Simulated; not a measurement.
# Pu2, PBE: a self-consistent calculation at fixed positions

Program: an electronic-structure code (development build), plane waves with its own PAW datasets. The cell matches entry 9008548 of the Crystallography Open Database, at 1.026 times its volume per atom.

## Input

Lengths are in Å, energies in eV and positions fractional. Keys for the starting density, mixing and convergence are left out.

```yaml
crystal:
  lattice:
    - [-1.83490261, 1.83490261, 1.83490261]
    - [3.66980522, -3.66980522, 3.66980522]
    - [1.83490261, 1.83490261, -1.83490261]
  atoms:
    - { symbol: Pu, position: [0.0, 0.0, 0.0] }
    - { symbol: Pu, position: [0.0, 0.5, 0.0] }
kpoints:
  mp_grid: { grid: [7, 4, 7], shift: [0.5, 0.5, 0.5] }
magnetization:
  spin_polarized: true
scf:
  occupations: { method: fermi_dirac }
hamiltonian:
  pseudopotentials: { kind: paw }
  xc: pbe
basis:
  ecutwfc: 420
```

## Result

- Free energy: -30143.3499 eV per cell, -15071.6750 eV per atom (its zero depends on the PAW datasets)
- Energy extrapolated to zero smearing: -30143.2016 eV per cell
- Valence electrons: 32
- k-points at the start of the run: 98 (the crystal's symmetry wasn't imposed)
- Spin: collinear
- Total spin moment of the cell: about 0.0 μB

Electrons near each atom are the smooth valence density's integral over a sphere (radii in Å: Pu 1.40). The spheres may overlap, only waves up to 11 Å⁻¹ are summed, and the values aren't ionic charges. The spin moments are the program's own, from other spheres that don't overlap.

| Atom | Electrons | Spin moment, μB |
|---|---|---|
| Pu 1 | 13.53 | -4.92 |
| Pu 2 | 13.53 | 4.92 |

Long-wave Fourier components of the smooth valence density, as the integral over the cell of the density times exp(-iG·r), in electrons:

| h k l | d, Å | Re | Im |
|---|---|---|---|
| 0 0 1 | 2.595 | 11.9 | 0.00 |
| 0 2 0 | 2.595 | 11.9 | 0.00 |
| 1 0 0 | 2.595 | 11.9 | 0.00 |
| 1 0 -1 | 2.595 | 12.0 | 0.00 |
| 1 -2 0 | 2.595 | 11.9 | 0.00 |
| 0 2 -1 | 2.595 | 11.9 | 0.00 |
| 1 -2 -1 | 1.835 | 5.46 | 0.00 |
| 1 2 -1 | 1.835 | 5.46 | 0.00 |
| 1 -2 1 | 1.835 | 5.43 | 0.00 |
| 2 -2 -1 | 1.498 | 2.28 | 0.00 |
| 0 2 1 | 1.498 | 2.22 | 0.00 |
| 0 2 -2 | 1.498 | 2.26 | 0.00 |
| 0 4 -1 | 1.498 | 2.22 | 0.00 |
| 1 0 1 | 1.498 | 2.22 | 0.00 |

This state isn't known to be the ground state. An open f shell has many self-consistent states, and a run often ends in a higher one.
